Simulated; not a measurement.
# ReO3Ba, r2SCAN: a self-consistent calculation at fixed positions

Program: an electronic-structure code (development build), plane waves with its own PAW datasets. The cell is a known structure type with other elements put in, at an estimated volume. It was generated, and needn't be a real material.

## Input

Lengths are in Å, energies in eV and positions fractional. Keys for the starting density, mixing and convergence are left out.

```yaml
crystal:
  lattice:
    - [3.94721234, 0.0, 0.0]
    - [0.0, 3.94721234, 0.0]
    - [0.0, 0.0, 3.94721234]
  atoms:
    - { symbol: Re, position: [0.0, 0.0, 0.0], spin: 3.0 }
    - { symbol: O, position: [0.5, 0.0, 0.0] }
    - { symbol: O, position: [0.0, 0.5, 0.0] }
    - { symbol: O, position: [0.0, 0.0, 0.5] }
    - { symbol: Ba, position: [0.5, 0.5, 0.5] }
kpoints:
  mp_grid: { grid: [5, 5, 5], shift: [0.0, 0.0, 0.0] }
magnetization:
  spin_polarized: true
scf:
  occupations: { method: gaussian, width: 0.0146 }
  lower_state_search: "off"
hamiltonian:
  pseudopotentials: { kind: paw }
  xc: r2scan
basis:
  ecutwfc: 500
```

## Result

- Free energy: -18554.1991 eV per cell, -3710.8398 eV per atom (its zero depends on the PAW datasets)
- Energy extrapolated to zero smearing: -18554.1989 eV per cell
- Valence electrons: 43
- k-points at the start of the run: 10
- Spin: collinear
- Total spin moment of the cell: about 0.8 μB

Electrons near each atom are the smooth valence density's integral over a sphere (radii in Å: Re 1.40, O 0.95, Ba 1.40). The spheres may overlap, only waves up to 11 Å⁻¹ are summed, and the values aren't ionic charges. The spin moments are the program's own, from other spheres that don't overlap.

| Atom | Electrons | Spin moment, μB |
|---|---|---|
| Re 1 | 14.46 | 0.38 |
| O 2 | 5.84 | 0.07 |
| O 3 | 5.84 | 0.07 |
| O 4 | 5.84 | 0.07 |
| Ba 5 | 7.48 | 0.00 |

Long-wave Fourier components of the smooth valence density, as its integral over the cell times exp(-iG·r), in electrons:

| h k l | d, Å | Re | Im |
|---|---|---|---|
| 0 0 1 | 3.947 | 10.2 | 0.00 |
| 0 1 0 | 3.947 | 10.2 | 0.00 |
| 1 0 0 | 3.947 | 10.2 | 0.00 |
| 0 1 1 | 2.791 | 6.18 | 0.00 |
| 0 1 -1 | 2.791 | 6.18 | 0.00 |
| 1 0 1 | 2.791 | 6.18 | 0.00 |
| 1 0 -1 | 2.791 | 6.18 | 0.00 |
| 1 1 0 | 2.791 | 6.18 | 0.00 |
| 1 -1 0 | 2.791 | 6.18 | 0.00 |
| 1 1 1 | 2.279 | -6.69 | 0.00 |
| 1 1 -1 | 2.279 | -6.69 | 0.00 |
| 1 -1 1 | 2.279 | -6.69 | 0.00 |
| 1 -1 -1 | 2.279 | -6.69 | 0.00 |
| 0 0 2 | 1.974 | 14.2 | 0.00 |

This state isn't known to be the ground state.
